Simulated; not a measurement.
# Sr2H2Br2, a composed functional: a self-consistent calculation at fixed positions

Program: an electronic-structure code (development build), plane waves with its own PAW datasets. The cell is strained, with displaced atoms. It was generated, and needn't be a real material.

## Input

Lengths are in Å, energies in eV and positions fractional. Keys for the starting density, mixing and convergence are left out.

```yaml
crystal:
  lattice:
    - [4.381163, -0.075684, 0.03133]
    - [-0.075684, 4.356358, 0.076911]
    - [0.05369, 0.131801, 7.161784]
  atoms:
    - { symbol: Sr, position: [0.999547, 0.496376, 0.160845] }
    - { symbol: Sr, position: [0.498907, 0.005857, 0.841496] }
    - { symbol: H, position: [0.000504, 0.000348, 0.999845] }
    - { symbol: H, position: [0.495148, 0.502794, 0.986653] }
    - { symbol: Br, position: [0.9881, 0.490366, 0.675128] }
    - { symbol: Br, position: [0.500727, 0.99442, 0.321854] }
kpoints:
  mp_grid: { grid: [4, 4, 3], shift: [0.5, 0.5, 0.5] }
magnetization:
  spin_polarized: false
scf:
  occupations: { method: fermi_dirac, width: 0.0183 }
  lower_state_search: "off"
hamiltonian:
  pseudopotentials: { kind: paw }
  xc:
    exchange: { pbe: { weight: 1.0, kappa: 0.476, mu: 0.1772 } }
    correlation: { pbe: { weight: 1.0, beta: 0.045 } }
basis:
  ecutwfc: 420
```

## Result

- Free energy: -12604.9150 eV per cell, -2100.8192 eV per atom (its zero depends on the PAW datasets)
- Energy extrapolated to zero smearing: -12604.9150 eV per cell
- Valence electrons: 36
- k-points at the start of the run: 24
- Spin: not polarised

Electrons near each atom are the smooth valence density's integral over a sphere (radii in Å: Sr 1.40, H 0.66, Br 1.40). The spheres may overlap, only waves up to 11 Å⁻¹ are summed, and the values aren't ionic charges.

| Atom | Electrons |
|---|---|
| Sr 1 | 8.00 |
| Sr 2 | 8.01 |
| H 3 | 0.66 |
| H 4 | 0.66 |
| Br 5 | 6.08 |
| Br 6 | 6.08 |

Long-wave Fourier components of the smooth valence density, as the integral over the cell of the density times exp(-iG·r), in electrons:

| h k l | d, Å | Re | Im |
|---|---|---|---|
| 0 0 1 | 7.158 | 5.63 | -0.02 |
| 1 0 0 | 4.379 | -0.01 | 0.32 |
| 0 1 0 | 4.352 | 0.00 | -0.50 |
| 0 1 1 | 3.780 | 0.57 | 2.30 |
| 1 0 1 | 3.761 | -0.35 | -2.78 |
| 1 0 -1 | 3.710 | 0.06 | 2.39 |
| 0 1 -1 | 3.660 | -0.26 | -2.54 |
| 0 0 2 | 3.579 | -7.43 | 0.13 |
| 1 -1 0 | 3.142 | -14.3 | 0.00 |
| 1 1 0 | 3.034 | -13.5 | -0.46 |
| 1 -1 -1 | 2.893 | -1.19 | -0.17 |
| 1 -1 1 | 2.861 | -0.48 | 0.07 |
| 1 1 1 | 2.831 | -0.81 | 0.34 |
| 0 1 2 | 2.815 | -0.10 | 11.9 |

This state isn't known to be the ground state.
